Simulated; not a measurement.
# H2, PBE: a self-consistent calculation at fixed positions

Program: an electronic-structure code (development build), plane waves with its own PAW datasets. The cell is a crystal's, with a point defect. It was generated, and needn't be a real material.

## Input

Lengths are in Å, energies in eV and positions fractional. Keys for the starting density, mixing and convergence are left out.

```yaml
crystal:
  lattice:
    - [0.000443, 2.750369, 2.762989]
    - [2.750182, -0.004121, 2.767553]
    - [2.747937, 2.752688, -0.001876]
  atoms:
    - { symbol: H, position: [0.223867, 0.18438, 0.316495] }
    - { symbol: H, position: [0.799488, 0.725404, 0.759723] }
kpoints:
  mp_grid: { grid: [6, 6, 6], shift: [0.5, 0.0, 0.5] }
magnetization:
  spin_polarized: false
scf:
  occupations: { method: fermi_dirac }
  lower_state_search: "off"
hamiltonian:
  pseudopotentials: { kind: paw }
  xc: pbe
basis:
  ecutwfc: 420
```

## Result

- Free energy: -26.6801 eV per cell, -13.3401 eV per atom (its zero depends on the PAW datasets)
- Energy extrapolated to zero smearing: -26.6702 eV per cell
- Valence electrons: 2
- k-points at the start of the run: 108
- Spin: not polarised

Electrons near each atom are the smooth valence density's integral over a sphere (radii in Å: H 0.66). The spheres may overlap, only waves up to 11 Å⁻¹ are summed, and the values aren't ionic charges.

| Atom | Electrons |
|---|---|
| H 1 | 0.38 |
| H 2 | 0.38 |

Long-wave Fourier components of the smooth valence density, as its integral over the cell times exp(-iG·r), in electrons:

| h k l | d, Å | Re | Im |
|---|---|---|---|
| 0 1 0 | 3.187 | 0.17 | 0.05 |
| 0 0 1 | 3.183 | -0.23 | 0.06 |
| 1 1 1 | 3.180 | -0.25 | 0.01 |
| 1 0 0 | 3.180 | 0.31 | -0.02 |
| 1 1 0 | 2.766 | -0.81 | -0.17 |
| 1 0 1 | 2.754 | -0.87 | 0.28 |
| 0 1 1 | 2.749 | -0.92 | -0.04 |
| 0 1 -1 | 1.954 | 0.43 | 0.25 |
| 1 2 1 | 1.951 | 0.48 | 0.12 |
| 2 1 1 | 1.949 | 0.47 | -0.05 |
| 1 0 -1 | 1.949 | 0.47 | 0.08 |
| 1 -1 0 | 1.946 | 0.50 | -0.19 |
| 1 1 2 | 1.945 | 0.52 | -0.14 |
| 1 2 0 | 1.668 | -0.17 | -0.09 |

This state isn't known to be the ground state.
